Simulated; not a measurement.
# Ni4Er2, r2SCAN: a self-consistent calculation at fixed positions

Program: an electronic-structure code (development build), plane waves with its own PAW datasets. The cell is a known structure type with other elements put in, then strained and with its atoms displaced. It was generated, and needn't be a real material.

## Input

Lengths are in Å, energies in eV and positions fractional. Keys for the starting density, mixing and convergence are left out.

```yaml
crystal:
  lattice:
    - [0.079244, 3.465086, 3.53479]
    - [3.384063, 0.096877, 3.517157]
    - [3.354414, 3.417804, 0.126526]
  atoms:
    - { symbol: Ni, position: [0.651935, 0.608191, 0.608051] }
    - { symbol: Ni, position: [0.150242, 0.638707, 0.585578] }
    - { symbol: Ni, position: [0.651305, 0.617803, 0.112067] }
    - { symbol: Ni, position: [0.632834, 0.123816, 0.610987] }
    - { symbol: Er, position: [0.017768, 0.993919, 0.999026] }
    - { symbol: Er, position: [0.25964, 0.259305, 0.249651] }
kpoints:
  mp_grid: { grid: [5, 5, 5], shift: [0.0, 0.0, 0.0] }
magnetization:
  spin_polarized: false
scf:
  occupations: { method: fermi_dirac, width: 0.0807 }
  lower_state_search: standard
hamiltonian:
  pseudopotentials: { kind: paw }
  xc: r2scan
basis:
  ecutwfc: 500
```

## Result

- Free energy: -47575.7252 eV per cell, -7929.2875 eV per atom (its zero depends on the PAW datasets)
- Energy extrapolated to zero smearing: -47575.4424 eV per cell
- Valence electrons: 116
- k-points at the start of the run: 63
- Spin: not polarised

Electrons near each atom are the smooth valence density's integral over a sphere (radii in Å: Ni 1.38, Er 1.40). The spheres may overlap, only waves up to 11 Å⁻¹ are summed, and the values aren't ionic charges.

| Atom | Electrons |
|---|---|
| Ni 1 | 18.14 |
| Ni 2 | 18.16 |
| Ni 3 | 18.16 |
| Ni 4 | 18.15 |
| Er 5 | 20.38 |
| Er 6 | 20.36 |

Long-wave Fourier components of the smooth valence density, as its integral over the cell times exp(-iG·r), in electrons:

| h k l | d, Å | Re | Im |
|---|---|---|---|
| 1 1 1 | 4.034 | -2.96 | -5.50 |
| 1 0 0 | 3.910 | -3.15 | 5.01 |
| 0 1 0 | 3.886 | -6.13 | 4.57 |
| 0 0 1 | 3.842 | -8.05 | 0.51 |
| 1 1 0 | 3.459 | 1.54 | 0.41 |
| 1 0 1 | 3.390 | -0.49 | -0.80 |
| 0 1 1 | 3.328 | 2.16 | 1.90 |
| 2 1 1 | 2.473 | 24.7 | -3.53 |
| 1 2 1 | 2.437 | 24.7 | -5.91 |
| 1 1 2 | 2.392 | 24.0 | 0.14 |
| 0 1 -1 | 2.372 | 23.6 | -2.88 |
| 1 0 -1 | 2.361 | 24.8 | 0.56 |
| 1 -1 0 | 2.359 | 23.3 | -6.00 |
| 2 2 1 | 2.121 | 22.9 | -28.3 |

This state isn't known to be the ground state.
